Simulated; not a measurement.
# Gd4Rh4, r2SCAN: a self-consistent calculation at fixed positions

Program: an electronic-structure code (development build), plane waves with its own PAW datasets. The cell is a known structure type with other elements put in, at an estimated volume. It was generated, and needn't be a real material.

## Input

Lengths are in Å, energies in eV and positions fractional. Keys for the starting density, mixing and convergence are left out.

```yaml
crystal:
  lattice:
    - [0.0, 3.83509806, 0.0]
    - [3.83509806, 0.0, 0.0]
    - [1.91754903, 1.91754903, -10.42186406]
  atoms:
    - { symbol: Gd, position: [0.197, 0.197, 0.606] }
    - { symbol: Gd, position: [0.947, 0.447, 0.106] }
    - { symbol: Gd, position: [0.553, 0.053, 0.894] }
    - { symbol: Gd, position: [0.803, 0.803, 0.394] }
    - { symbol: Rh, position: [0.352, 0.352, 0.296] }
    - { symbol: Rh, position: [0.102, 0.602, 0.796] }
    - { symbol: Rh, position: [0.398, 0.898, 0.204] }
    - { symbol: Rh, position: [0.648, 0.648, 0.704] }
kpoints:
  mp_grid: { grid: [5, 5, 2], shift: [0.0, 0.0, 0.5] }
magnetization:
  spin_polarized: false
scf:
  occupations: { method: gaussian, width: 0.0257 }
  lower_state_search: standard
hamiltonian:
  pseudopotentials: { kind: paw }
  xc: r2scan
basis:
  ecutwfc: 500
```

## Result

- Free energy: -63012.8073 eV per cell, -7876.6009 eV per atom (its zero depends on the PAW datasets)
- Energy extrapolated to zero smearing: -63012.8035 eV per cell
- Valence electrons: 140
- k-points at the start of the run: 15
- Spin: not polarised

Electrons near each atom are the smooth valence density's integral over a sphere (radii in Å: Gd 1.40, Rh 1.40). The spheres may overlap, only waves up to 11 Å⁻¹ are summed, and the values aren't ionic charges.

| Atom | Electrons |
|---|---|
| Gd 1 | 16.08 |
| Gd 2 | 16.08 |
| Gd 3 | 16.08 |
| Gd 4 | 16.08 |
| Rh 5 | 17.27 |
| Rh 6 | 17.27 |
| Rh 7 | 17.27 |
| Rh 8 | 17.27 |

Long-wave Fourier components of the smooth valence density, as the integral over the cell of the density times exp(-iG·r), in electrons:

| h k l | d, Å | Re | Im |
|---|---|---|---|
| 0 0 2 | 5.211 | -34.7 | 0.00 |
| 0 1 0 | 3.772 | -6.91 | 6.91 |
| 0 1 1 | 3.772 | -6.90 | -6.90 |
| 1 0 0 | 3.772 | -6.91 | -6.91 |
| 1 0 1 | 3.772 | -6.90 | 6.90 |
| 0 1 2 | 3.358 | 2.59 | -2.59 |
| 0 1 -1 | 3.358 | 2.59 | 2.59 |
| 1 0 2 | 3.358 | 2.59 | 2.59 |
| 1 0 -1 | 3.358 | 2.59 | -2.59 |
| 0 1 3 | 2.822 | 21.1 | 21.1 |
| 0 1 -2 | 2.822 | 21.1 | -21.1 |
| 1 0 3 | 2.822 | 21.1 | -21.1 |
| 1 0 -2 | 2.822 | 21.1 | 21.1 |
| 1 1 0 | 2.624 | -40.2 | 0.00 |

This state isn't known to be the ground state. Spin polarisation was switched off, and a magnetic state may lie much lower.
